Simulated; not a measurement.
# O6HfNa2H6, PBE: a self-consistent calculation at fixed positions

Program: an electronic-structure code (development build), plane waves with its own PAW datasets. The cell is strained, with displaced atoms. It was generated, and needn't be a real material.

## Input

Lengths are in Å, energies in eV and positions fractional. Keys for the starting density, mixing and convergence are left out.

```yaml
crystal:
  lattice:
    - [3.044273, 1.764772, 4.794509]
    - [-2.971367, 1.785966, 4.740556]
    - [0.054808, -3.454212, 4.732217]
  atoms:
    - { symbol: O, position: [0.589696, 0.864136, 0.287748] }
    - { symbol: O, position: [0.289831, 0.580661, 0.867778] }
    - { symbol: O, position: [0.866448, 0.281943, 0.589281] }
    - { symbol: O, position: [0.419104, 0.135459, 0.707746] }
    - { symbol: O, position: [0.711103, 0.410093, 0.133274] }
    - { symbol: O, position: [0.136309, 0.713482, 0.416488] }
    - { symbol: Hf, position: [0.497666, 0.502753, 0.499101] }
    - { symbol: Na, position: [0.833057, 0.829021, 0.831102] }
    - { symbol: Na, position: [0.165658, 0.169062, 0.172079] }
    - { symbol: H, position: [0.639545, 0.934486, 0.37362] }
    - { symbol: H, position: [0.370154, 0.637171, 0.942306] }
    - { symbol: H, position: [0.937838, 0.365022, 0.63914] }
    - { symbol: H, position: [0.358902, 0.054638, 0.629604] }
    - { symbol: H, position: [0.625392, 0.362185, 0.061406] }
    - { symbol: H, position: [0.057593, 0.629973, 0.365814] }
kpoints:
  mp_grid: { grid: [4, 4, 4], shift: [0.0, 0.5, 0.0] }
magnetization:
  spin_polarized: false
scf:
  occupations: { method: fermi_dirac }
  lower_state_search: "off"
hamiltonian:
  pseudopotentials: { kind: paw }
  xc: pbe
basis:
  ecutwfc: 420
```

## Result

- Free energy: -22203.4716 eV per cell, -1480.2314 eV per atom (its zero depends on the PAW datasets)
- Energy extrapolated to zero smearing: -22203.4716 eV per cell
- Valence electrons: 86
- k-points at the start of the run: 32
- Spin: not polarised

Electrons near each atom are the smooth valence density's integral over a sphere (radii in Å: O 0.95, Hf 1.40, Na 1.40, H 0.66). The spheres may overlap, only waves up to 11 Å⁻¹ are summed, and the values aren't ionic charges.

| Atom | Electrons |
|---|---|
| O 1 | 5.86 |
| O 2 | 5.85 |
| O 3 | 5.86 |
| O 4 | 5.81 |
| O 5 | 5.86 |
| O 6 | 5.84 |
| Hf 7 | 24.39 |
| Na 8 | 8.37 |
| Na 9 | 8.36 |
| H 10 | 1.01 |
| H 11 | 0.95 |
| H 12 | 1.03 |
| H 13 | 0.88 |
| H 14 | 1.01 |
| H 15 | 0.93 |

Long-wave Fourier components of the smooth valence density, as its integral over the cell times exp(-iG·r), in electrons:

| h k l | d, Å | Re | Im |
|---|---|---|---|
| 1 0 0 | 4.919 | -19.3 | -0.05 |
| 0 1 0 | 4.897 | -19.2 | 0.12 |
| 0 0 1 | 4.888 | -19.5 | -0.08 |
| 1 1 1 | 4.755 | -35.1 | 0.01 |
| 1 1 0 | 4.245 | 16.3 | 0.32 |
| 1 0 1 | 4.236 | 15.7 | 0.61 |
| 0 1 1 | 4.157 | 15.2 | -0.40 |
| 0 1 -1 | 3.026 | 16.5 | -0.27 |
| 1 -1 0 | 3.007 | 17.2 | 0.87 |
| 1 0 -1 | 3.007 | 17.1 | 0.38 |
| 2 1 1 | 2.972 | 7.94 | 0.77 |
| 1 2 1 | 2.934 | 8.32 | -0.38 |
| 1 1 2 | 2.928 | 8.58 | 0.18 |
| 1 1 -1 | 2.578 | -3.72 | 0.15 |

This state isn't known to be the ground state.
